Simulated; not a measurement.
# Ga2As2Na3I3, PBEsol: a self-consistent calculation at fixed positions

Program: an electronic-structure code (development build), plane waves with its own PAW datasets. The cell is a stack of two films. It was generated, and needn't be a real material.

## Input

Lengths are in Å, energies in eV and positions fractional. Keys for the starting density, mixing and convergence are left out.

```yaml
crystal:
  lattice:
    - [4.334411, -0.003094, -0.004074]
    - [2.164526, 3.764269, -0.000714]
    - [-0.018642, 0.006989, 19.858548]
  atoms:
    - { symbol: Ga, position: [0.167301, 0.078629, 0.100589] }
    - { symbol: Ga, position: [0.52333, 0.406813, 0.239069] }
    - { symbol: As, position: [0.528176, 0.38096, 0.034591] }
    - { symbol: As, position: [0.863663, 0.721001, 0.171369] }
    - { symbol: Na, position: [0.927759, 0.429215, 0.464273] }
    - { symbol: Na, position: [0.276131, 0.743809, 0.685934] }
    - { symbol: Na, position: [0.585469, 0.098373, 0.913444] }
    - { symbol: I, position: [0.257416, 0.780164, 0.351345] }
    - { symbol: I, position: [0.59265, 0.094906, 0.577411] }
    - { symbol: I, position: [0.915755, 0.418768, 0.805957] }
kpoints:
  mp_grid: { grid: [5, 5, 1], shift: [0.0, 0.5, 0.5] }
magnetization:
  spin_polarized: false
scf:
  occupations: { method: fermi_dirac }
  lower_state_search: "off"
hamiltonian:
  pseudopotentials: { kind: paw }
  xc: pbesol
basis:
  ecutwfc: 420
```

## Result

- Free energy: -43841.7869 eV per cell, -4384.1787 eV per atom (its zero depends on the PAW datasets)
- Energy extrapolated to zero smearing: -43841.7249 eV per cell
- Valence electrons: 134
- k-points at the start of the run: 13
- Spin: not polarised

Electrons near each atom are the smooth valence density's integral over a sphere (radii in Å: Ga 1.40, As 1.40, Na 1.40, I 1.40). The spheres may overlap, only waves up to 11 Å⁻¹ are summed, and the values aren't ionic charges.

| Atom | Electrons |
|---|---|
| Ga 1 | 11.71 |
| Ga 2 | 11.72 |
| As 3 | 13.77 |
| As 4 | 13.75 |
| Na 5 | 8.15 |
| Na 6 | 8.15 |
| Na 7 | 8.25 |
| I 8 | 15.12 |
| I 9 | 15.12 |
| I 10 | 15.12 |

Long-wave Fourier components of the smooth valence density, as its integral over the cell times exp(-iG·r), in electrons:

| h k l | d, Å | Re | Im |
|---|---|---|---|
| 0 0 1 | 19.858 | 9.25 | -15.8 |
| 0 0 2 | 9.929 | -5.60 | -14.0 |
| 0 0 3 | 6.620 | -8.80 | -4.03 |
| 0 0 4 | 4.965 | -9.31 | -15.8 |
| 0 0 5 | 3.972 | 12.0 | 0.88 |
| 0 1 0 | 3.766 | -9.17 | -7.83 |
| 1 0 0 | 3.759 | -9.87 | 3.85 |
| 1 1 0 | 3.754 | 9.82 | 4.20 |
| 0 1 1 | 3.700 | 7.91 | -8.95 |
| 0 1 -1 | 3.699 | -17.5 | -16.8 |
| 1 0 -1 | 3.695 | 6.12 | 2.76 |
| 1 0 1 | 3.692 | -11.1 | 7.82 |
| 1 1 -1 | 3.690 | -3.43 | 14.3 |
| 1 1 1 | 3.688 | 2.89 | -12.8 |

This state isn't known to be the ground state.
